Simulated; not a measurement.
# K2RhAlF6, RPBE +U: a self-consistent calculation at fixed positions

Program: an electronic-structure code (development build), plane waves with its own PAW datasets. The cell is a known structure type with other elements put in, then strained and with its atoms displaced. It was generated, and needn't be a real material.

## Input

Lengths are in Å, energies in eV and positions fractional. Keys for the starting density, mixing and convergence are left out.

```yaml
crystal:
  lattice:
    - [-0.047089, 3.90408, 3.899673]
    - [3.847895, -0.012122, 3.864706]
    - [3.845024, 3.866242, -0.009251]
  atoms:
    - { symbol: K, position: [0.276537, 0.236272, 0.214183] }
    - { symbol: K, position: [0.714345, 0.732962, 0.777759] }
    - { symbol: Rh, position: [0.52322, 0.507422, 0.488133] }
    - { symbol: Al, position: [0.972307, 0.995705, 0.9724] }
    - { symbol: F, position: [0.76534, 0.244997, 0.226459] }
    - { symbol: F, position: [0.272107, 0.769189, 0.181441] }
    - { symbol: F, position: [0.207002, 0.756223, 0.810574] }
    - { symbol: F, position: [0.769996, 0.184768, 0.802847] }
    - { symbol: F, position: [0.199821, 0.202508, 0.87105] }
    - { symbol: F, position: [0.745236, 0.801964, 0.274954] }
kpoints:
  mp_grid: { grid: [4, 4, 4], shift: [0.0, 0.0, 0.5] }
magnetization:
  spin_polarized: true
scf:
  occupations: { method: cold, width: 0.027 }
hamiltonian:
  pseudopotentials: { kind: paw }
  xc: rpbe
  hubbard:
    projectors: all-electron-ortho-atomic
    sites: [{ species: Rh, l: d, u: 1.4, j: 0.57 }]
    double_counting: amf
basis:
  ecutwfc: 420
```

## Result

- Free energy: -14900.3333 eV per cell, -1490.0333 eV per atom (its zero depends on the PAW datasets)
- Energy extrapolated to zero smearing: -14900.3333 eV per cell
- Valence electrons: 80
- k-points at the start of the run: 32
- Spin: collinear
- Total spin moment of the cell: about 2.0 μB

Electrons near each atom are the smooth valence density's integral over a sphere (radii in Å: K 1.40, Rh 1.40, Al 1.40, F 0.96). The spheres may overlap, only waves up to 11 Å⁻¹ are summed, and the values aren't ionic charges. The spin moments are the program's own, from other spheres that don't overlap.

| Atom | Electrons | Spin moment, μB |
|---|---|---|
| K 1 | 8.00 | 0.00 |
| K 2 | 7.97 | 0.00 |
| Rh 3 | 16.29 | 1.38 |
| Al 4 | 7.38 | 0.00 |
| F 5 | 6.82 | 0.04 |
| F 6 | 6.81 | 0.04 |
| F 7 | 6.89 | 0.02 |
| F 8 | 6.95 | 0.03 |
| F 9 | 6.83 | 0.02 |
| F 10 | 6.88 | 0.04 |

Eigenvalues of the Hubbard occupation matrices (spin up; spin down):

- Rh 3 4d: 0.98 0.99 0.99 0.99 0.99; 0.11 0.12 0.99 0.99 0.99

Long-wave Fourier components of the smooth valence density, as its integral over the cell times exp(-iG·r), in electrons:

| h k l | d, Å | Re | Im |
|---|---|---|---|
| 1 0 0 | 4.529 | -10.9 | 2.57 |
| 0 1 0 | 4.475 | -4.88 | 1.07 |
| 0 0 1 | 4.471 | 1.72 | -2.65 |
| 1 1 1 | 4.457 | -7.57 | 1.34 |
| 1 0 1 | 3.891 | 13.8 | -4.09 |
| 1 1 0 | 3.887 | 14.5 | -4.35 |
| 0 1 1 | 3.870 | 12.9 | -2.78 |
| 1 -1 0 | 2.761 | 9.64 | 2.22 |
| 2 1 1 | 2.759 | 8.95 | 1.78 |
| 1 0 -1 | 2.758 | 11.4 | -11.5 |
| 0 1 -1 | 2.741 | 13.4 | -3.98 |
| 1 2 1 | 2.727 | 9.96 | 6.16 |
| 1 1 2 | 2.726 | 7.90 | -5.37 |
| 2 0 1 | 2.360 | -9.31 | 2.83 |

This state isn't known to be the ground state.
